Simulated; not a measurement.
# Ni6V2, PBE: a self-consistent calculation at fixed positions

Program: an electronic-structure code (development build), plane waves with its own PAW datasets. The cell is strained, with displaced atoms. It was generated, and needn't be a real material.

## Input

Lengths are in Å, energies in eV and positions fractional. Keys for the starting density, mixing and convergence are left out.

```yaml
crystal:
  lattice:
    - [-1.648837, 5.37502, 3.853861]
    - [3.451207, 0.053098, -0.002824]
    - [1.755032, 1.805852, -3.822649]
  atoms:
    - { symbol: Ni, position: [0.392787, 0.255445, 0.893982] }
    - { symbol: Ni, position: [0.866759, 0.210765, 0.391598] }
    - { symbol: Ni, position: [0.153711, 0.717715, 0.589337] }
    - { symbol: Ni, position: [0.584034, 0.688559, 0.151181] }
    - { symbol: Ni, position: [0.263614, 0.499386, 0.211316] }
    - { symbol: Ni, position: [0.76372, 0.582985, 0.750757] }
    - { symbol: V, position: [0.980066, 0.031783, 0.008253] }
    - { symbol: V, position: [0.479858, 0.943331, 0.4496] }
kpoints:
  mp_grid: { grid: [3, 6, 4], shift: [0.5, 0.0, 0.0] }
magnetization:
  spin_polarized: false
scf:
  occupations: { method: fermi_dirac }
  lower_state_search: "off"
hamiltonian:
  pseudopotentials: { kind: paw }
  xc: pbe
basis:
  ecutwfc: 420
```

## Result

- Free energy: -40862.8700 eV per cell, -5107.8588 eV per atom (its zero depends on the PAW datasets)
- Energy extrapolated to zero smearing: -40862.7704 eV per cell
- Valence electrons: 134
- k-points at the start of the run: 38
- Spin: not polarised

Electrons near each atom are the smooth valence density's integral over a sphere (radii in Å: Ni 1.38, V 1.40). The spheres may overlap, only waves up to 11 Å⁻¹ are summed, and the values aren't ionic charges.

| Atom | Electrons |
|---|---|
| Ni 1 | 18.08 |
| Ni 2 | 17.86 |
| Ni 3 | 17.83 |
| Ni 4 | 18.21 |
| Ni 5 | 18.19 |
| Ni 6 | 17.93 |
| V 7 | 12.29 |
| V 8 | 12.79 |

Long-wave Fourier components of the smooth valence density, as the integral over the cell of the density times exp(-iG·r), in electrons:

| h k l | d, Å | Re | Im |
|---|---|---|---|
| 1 0 0 | 6.521 | -6.85 | -3.39 |
| 0 0 1 | 4.144 | 0.30 | -7.75 |
| 1 0 -1 | 3.829 | -9.17 | -8.90 |
| 2 0 0 | 3.261 | -7.16 | 11.6 |
| 1 0 1 | 3.239 | -17.2 | 3.86 |
| 1 -1 -1 | 3.148 | -3.65 | -5.18 |
| 0 1 0 | 3.143 | -14.6 | 7.31 |
| 0 1 1 | 3.081 | -9.10 | -10.1 |
| 1 -1 0 | 3.010 | 6.27 | 9.75 |
| 2 0 -1 | 2.826 | 10.1 | 12.7 |
| 1 1 0 | 2.681 | 5.30 | -0.95 |
| 2 -1 -1 | 2.639 | 16.3 | -4.65 |
| 1 1 1 | 2.526 | -12.6 | -8.70 |
| 2 -1 0 | 2.451 | -9.59 | 13.3 |

This state isn't known to be the ground state. Spin polarisation was switched off, and a magnetic state may lie much lower.
